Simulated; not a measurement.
# Ca2Ni2Ge2H2, PBE: a self-consistent calculation at fixed positions

Program: an electronic-structure code (development build), plane waves with its own PAW datasets. The cell is strained, with displaced atoms. It was generated, and needn't be a real material.

## Input

Lengths are in Å, energies in eV and positions fractional. Keys for the starting density, mixing and convergence are left out.

```yaml
crystal:
  lattice:
    - [4.164039, 0.018111, -0.064139]
    - [0.018111, 4.143225, 0.006401]
    - [-0.124393, 0.012413, 7.8701]
  atoms:
    - { symbol: Ca, position: [0.271596, 0.236162, 0.166225] }
    - { symbol: Ca, position: [0.734936, 0.706845, 0.85719] }
    - { symbol: Ni, position: [0.719171, 0.305142, 0.500111] }
    - { symbol: Ni, position: [0.265066, 0.807847, 0.524893] }
    - { symbol: Ge, position: [0.25947, 0.246484, 0.663603] }
    - { symbol: Ge, position: [0.712643, 0.73767, 0.333154] }
    - { symbol: H, position: [0.726229, 0.24345, 0.990537] }
    - { symbol: H, position: [0.220792, 0.782511, 0.00876] }
kpoints:
  mp_grid: { grid: [4, 4, 3], shift: [0.5, 0.5, 0.5] }
magnetization:
  spin_polarized: false
scf:
  occupations: { method: fermi_dirac }
  lower_state_search: "off"
hamiltonian:
  pseudopotentials: { kind: paw }
  xc: pbe
basis:
  ecutwfc: 420
```

## Result

- Free energy: -23937.9413 eV per cell, -2992.2427 eV per atom (its zero depends on the PAW datasets)
- Energy extrapolated to zero smearing: -23937.8930 eV per cell
- Valence electrons: 86
- k-points at the start of the run: 24
- Spin: not polarised

Electrons near each atom are the smooth valence density's integral over a sphere (radii in Å: Ca 1.40, Ni 1.38, Ge 1.40, H 0.66). The spheres may overlap, only waves up to 11 Å⁻¹ are summed, and the values aren't ionic charges.

| Atom | Electrons |
|---|---|
| Ca 1 | 8.38 |
| Ca 2 | 8.42 |
| Ni 3 | 17.67 |
| Ni 4 | 17.72 |
| Ge 5 | 13.18 |
| Ge 6 | 13.00 |
| H 7 | 0.64 |
| H 8 | 0.64 |

Long-wave Fourier components of the smooth valence density, as its integral over the cell times exp(-iG·r), in electrons:

| h k l | d, Å | Re | Im |
|---|---|---|---|
| 0 0 1 | 7.867 | -35.5 | 1.82 |
| 1 0 0 | 4.162 | -9.35 | -0.47 |
| 0 1 0 | 4.143 | -1.41 | -0.36 |
| 0 0 2 | 3.934 | 15.7 | -4.17 |
| 1 0 -1 | 3.728 | -4.75 | -0.50 |
| 0 1 1 | 3.671 | 5.40 | 0.95 |
| 0 1 -1 | 3.661 | -6.33 | 1.26 |
| 1 0 1 | 3.633 | 14.8 | 2.83 |
| 1 1 0 | 2.949 | -2.35 | -12.2 |
| 1 -1 0 | 2.924 | 3.68 | -12.4 |
| 1 0 -2 | 2.905 | 28.7 | 2.61 |
| 0 1 2 | 2.857 | -21.5 | -3.65 |
| 0 1 -2 | 2.848 | 22.5 | 4.58 |
| 1 0 2 | 2.815 | -31.8 | 0.79 |

This state isn't known to be the ground state.
